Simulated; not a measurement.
# F6KVCs2, ωPBEh: a self-consistent calculation at fixed positions

Program: an electronic-structure code (development build), plane waves with its own PAW datasets. The cell matches entry 1534152 of the Crystallography Open Database, at 1.033 times its volume per atom.

## Input

Lengths are in Å, energies in eV and positions fractional. Keys for the starting density, mixing and convergence are left out.

```yaml
crystal:
  lattice:
    - [0.0, 4.572541, 4.572541]
    - [4.572541, 0.0, 4.572541]
    - [4.572541, 4.572541, 0.0]
  atoms:
    - { symbol: F, position: [0.785, 0.215, 0.215] }
    - { symbol: F, position: [0.215, 0.785, 0.215] }
    - { symbol: F, position: [0.215, 0.785, 0.785] }
    - { symbol: F, position: [0.785, 0.215, 0.785] }
    - { symbol: F, position: [0.215, 0.215, 0.785] }
    - { symbol: F, position: [0.785, 0.785, 0.215] }
    - { symbol: K, position: [0.5, 0.5, 0.5] }
    - { symbol: V, position: [0.0, 0.0, 0.0] }
    - { symbol: Cs, position: [0.25, 0.25, 0.25] }
    - { symbol: Cs, position: [0.75, 0.75, 0.75] }
kpoints:
  mp_grid: { grid: [2, 2, 2], shift: [0, 0, 0] }
magnetization:
  spin_polarized: false
scf:
  occupations: { method: methfessel_paxton, width: 0.1539 }
hamiltonian:
  pseudopotentials: { kind: paw }
  xc: wpbeh
basis:
  ecutwfc: 420
```

## Result

The hybrid ran on the mesh above. Its free energy and density were then corrected to a 4×4×4 mesh, by adding the change that a PBE run showed between the two meshes.

- Free energy: -20656.5192 eV per cell, -2065.6519 eV per atom (its zero depends on the PAW datasets)
- Valence electrons: 82
- k-points at the start of the run: 3
- Spin: not polarised

Electrons near each atom are the smooth valence density's integral over a sphere (radii in Å: F 0.96, K 1.40, V 1.40, Cs 1.40). The spheres may overlap, only waves up to 11 Å⁻¹ are summed, and the values aren't ionic charges.

| Atom | Electrons |
|---|---|
| F 1 | 6.74 |
| F 2 | 6.74 |
| F 3 | 6.74 |
| F 4 | 6.74 |
| F 5 | 6.74 |
| F 6 | 6.74 |
| K 7 | 7.88 |
| V 8 | 12.70 |
| Cs 9 | 6.68 |
| Cs 10 | 6.68 |

Long-wave Fourier components of the smooth valence density, as its integral over the cell times exp(-iG·r), in electrons:

| h k l | d, Å | Re | Im |
|---|---|---|---|
| 0 0 1 | 5.280 | 12.2 | 0.00 |
| 0 1 0 | 5.280 | 12.2 | 0.00 |
| 1 0 0 | 5.280 | 12.2 | 0.00 |
| 1 1 1 | 5.280 | 12.2 | 0.00 |
| 0 1 1 | 4.572 | 20.2 | 0.00 |
| 1 0 1 | 4.572 | 20.2 | 0.00 |
| 1 1 0 | 4.572 | 20.2 | 0.00 |
| 0 1 -1 | 3.233 | 11.5 | 0.00 |
| 1 0 -1 | 3.233 | 11.5 | 0.00 |
| 1 1 2 | 3.233 | 11.5 | 0.00 |
| 1 2 1 | 3.233 | 11.5 | 0.00 |
| 1 -1 0 | 3.233 | 11.5 | 0.00 |
| 2 1 1 | 3.233 | 11.5 | 0.00 |
| 0 1 2 | 2.757 | 1.12 | 0.00 |

This state isn't known to be the ground state.
